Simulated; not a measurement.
# Ta2C2, a composed functional: a self-consistent calculation at fixed positions

Program: an electronic-structure code (development build), plane waves with its own PAW datasets. The cell is a known structure type with other elements put in, at an estimated volume. It was generated, and needn't be a real material.

## Input

Lengths are in Å, energies in eV and positions fractional. Keys for the starting density, mixing and convergence are left out.

```yaml
crystal:
  lattice:
    - [0.0, 2.933585, 0.0]
    - [2.933585, 0.0, 0.0]
    - [1.466793, 1.466793, -5.017047]
  atoms:
    - { symbol: Ta, position: [0.0, 0.0, 0.0] }
    - { symbol: Ta, position: [0.75, 0.25, 0.5] }
    - { symbol: C, position: [0.5, 0.5, 0.0] }
    - { symbol: C, position: [0.25, 0.75, 0.5] }
kpoints:
  mp_grid: { grid: [6, 6, 4], shift: [0.0, 0.0, 0.0] }
magnetization:
  spin_polarized: false
scf:
  occupations: { method: fermi_dirac, width: 0.0267 }
  lower_state_search: "off"
hamiltonian:
  pseudopotentials: { kind: paw }
  xc: { exchange: pbe, correlation: lyp }
basis:
  ecutwfc: 420
```

## Result

- Free energy: -20339.4350 eV per cell, -5084.8588 eV per atom (its zero depends on the PAW datasets)
- Energy extrapolated to zero smearing: -20339.4332 eV per cell
- Valence electrons: 34
- k-points at the start of the run: 47
- Spin: not polarised

Electrons near each atom are the smooth valence density's integral over a sphere (radii in Å: Ta 1.40, C 1.06). The spheres may overlap, only waves up to 11 Å⁻¹ are summed, and the values aren't ionic charges.

| Atom | Electrons |
|---|---|
| Ta 1 | 12.02 |
| Ta 2 | 12.02 |
| C 3 | 4.18 |
| C 4 | 4.18 |

Long-wave Fourier components of the smooth valence density, as its integral over the cell times exp(-iG·r), in electrons:

| h k l | d, Å | Re | Im |
|---|---|---|---|
| 0 1 0 | 2.816 | 3.86 | -3.86 |
| 0 1 1 | 2.816 | 3.86 | 3.86 |
| 1 0 0 | 2.816 | 3.86 | 3.86 |
| 1 0 1 | 2.816 | 3.86 | -3.86 |
| 0 0 2 | 2.509 | 14.6 | 0.00 |
| 0 1 -1 | 2.205 | 2.60 | 2.60 |
| 1 0 -1 | 2.205 | 2.60 | -2.60 |
| 0 1 2 | 2.205 | 2.59 | -2.59 |
| 1 0 2 | 2.205 | 2.59 | 2.59 |
| 1 1 0 | 1.917 | 8.53 | 0.00 |
| 1 -1 -1 | 1.917 | 8.54 | 0.00 |
| 1 -1 1 | 1.917 | 8.54 | 0.00 |
| 1 1 2 | 1.917 | 8.53 | 0.00 |
| 0 1 3 | 1.656 | 1.42 | 1.42 |

This state isn't known to be the ground state.
